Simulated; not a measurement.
# Tl2Ca4Cd2O6, LDA: a self-consistent calculation at fixed positions

Program: an electronic-structure code (development build), plane waves with its own PAW datasets. The cell is a known structure type with other elements put in, at an estimated volume. It was generated, and needn't be a real material.

## Input

Lengths are in Å, energies in eV and positions fractional. Keys for the starting density, mixing and convergence are left out.

```yaml
crystal:
  lattice:
    - [3.896517, 0.0, 0.0]
    - [-1.948259, 3.374485, 0.0]
    - [0.0, 0.0, 18.693162]
  atoms:
    - { symbol: Tl, position: [0.66667, 0.33333, 0.75] }
    - { symbol: Tl, position: [0.33333, 0.66667, 0.25] }
    - { symbol: Ca, position: [0.33333, 0.66667, 0.60842] }
    - { symbol: Ca, position: [0.66667, 0.33333, 0.10842] }
    - { symbol: Ca, position: [0.33333, 0.66667, 0.89158] }
    - { symbol: Ca, position: [0.66667, 0.33333, 0.39158] }
    - { symbol: Cd, position: [0.0, 0.0, 0.5] }
    - { symbol: Cd, position: [0.0, 0.0, 0.0] }
    - { symbol: O, position: [0.66667, 0.33333, 0.6353] }
    - { symbol: O, position: [0.33333, 0.66667, 0.1353] }
    - { symbol: O, position: [0.66667, 0.33333, 0.8647] }
    - { symbol: O, position: [0.33333, 0.66667, 0.3647] }
    - { symbol: O, position: [0.33333, 0.66667, 0.75] }
    - { symbol: O, position: [0.66667, 0.33333, 0.25] }
kpoints:
  mp_grid: { grid: [5, 5, 1], shift: [0.0, 0.0, 0.0] }
magnetization:
  spin_polarized: false
scf:
  occupations: { method: fermi_dirac }
  lower_state_search: "off"
hamiltonian:
  pseudopotentials: { kind: paw }
  xc: lda
basis:
  ecutwfc: 420
```

## Result

- Free energy: -48956.6959 eV per cell, -3496.9069 eV per atom (its zero depends on the PAW datasets)
- Energy extrapolated to zero smearing: -48956.6388 eV per cell
- Valence electrons: 142
- k-points at the start of the run: 5
- Spin: not polarised

Electrons near each atom are the smooth valence density's integral over a sphere (radii in Å: Tl 1.40, Ca 1.40, Cd 1.40, O 0.95). The spheres may overlap, only waves up to 11 Å⁻¹ are summed, and the values aren't ionic charges.

| Atom | Electrons |
|---|---|
| Tl 1 | 11.46 |
| Tl 2 | 11.46 |
| Ca 3 | 8.63 |
| Ca 4 | 8.63 |
| Ca 5 | 8.63 |
| Ca 6 | 8.63 |
| Cd 7 | 18.80 |
| Cd 8 | 18.80 |
| O 9 | 5.61 |
| O 10 | 5.61 |
| O 11 | 5.61 |
| O 12 | 5.61 |
| O 13 | 5.58 |
| O 14 | 5.58 |

Long-wave Fourier components of the smooth valence density, as its integral over the cell times exp(-iG·r), in electrons:

| h k l | d, Å | Re | Im |
|---|---|---|---|
| 0 0 2 | 9.347 | 6.99 | 0.00 |
| 0 0 4 | 4.673 | 15.2 | 0.00 |
| 0 1 0 | 3.374 | -5.91 | 0.00 |
| 1 -1 0 | 3.374 | -5.91 | 0.00 |
| 1 0 0 | 3.374 | -5.91 | 0.00 |
| 0 1 1 | 3.321 | 4.08 | 0.00 |
| 0 1 -1 | 3.321 | -4.08 | 0.00 |
| 1 -1 1 | 3.321 | 4.08 | 0.00 |
| 1 -1 -1 | 3.321 | -4.08 | 0.00 |
| 1 0 1 | 3.321 | -4.08 | 0.00 |
| 1 0 -1 | 3.321 | 4.08 | 0.00 |
| 0 1 2 | 3.174 | 38.6 | 0.00 |
| 0 1 -2 | 3.174 | 38.6 | 0.00 |
| 1 -1 2 | 3.174 | 38.6 | 0.00 |

This state isn't known to be the ground state.
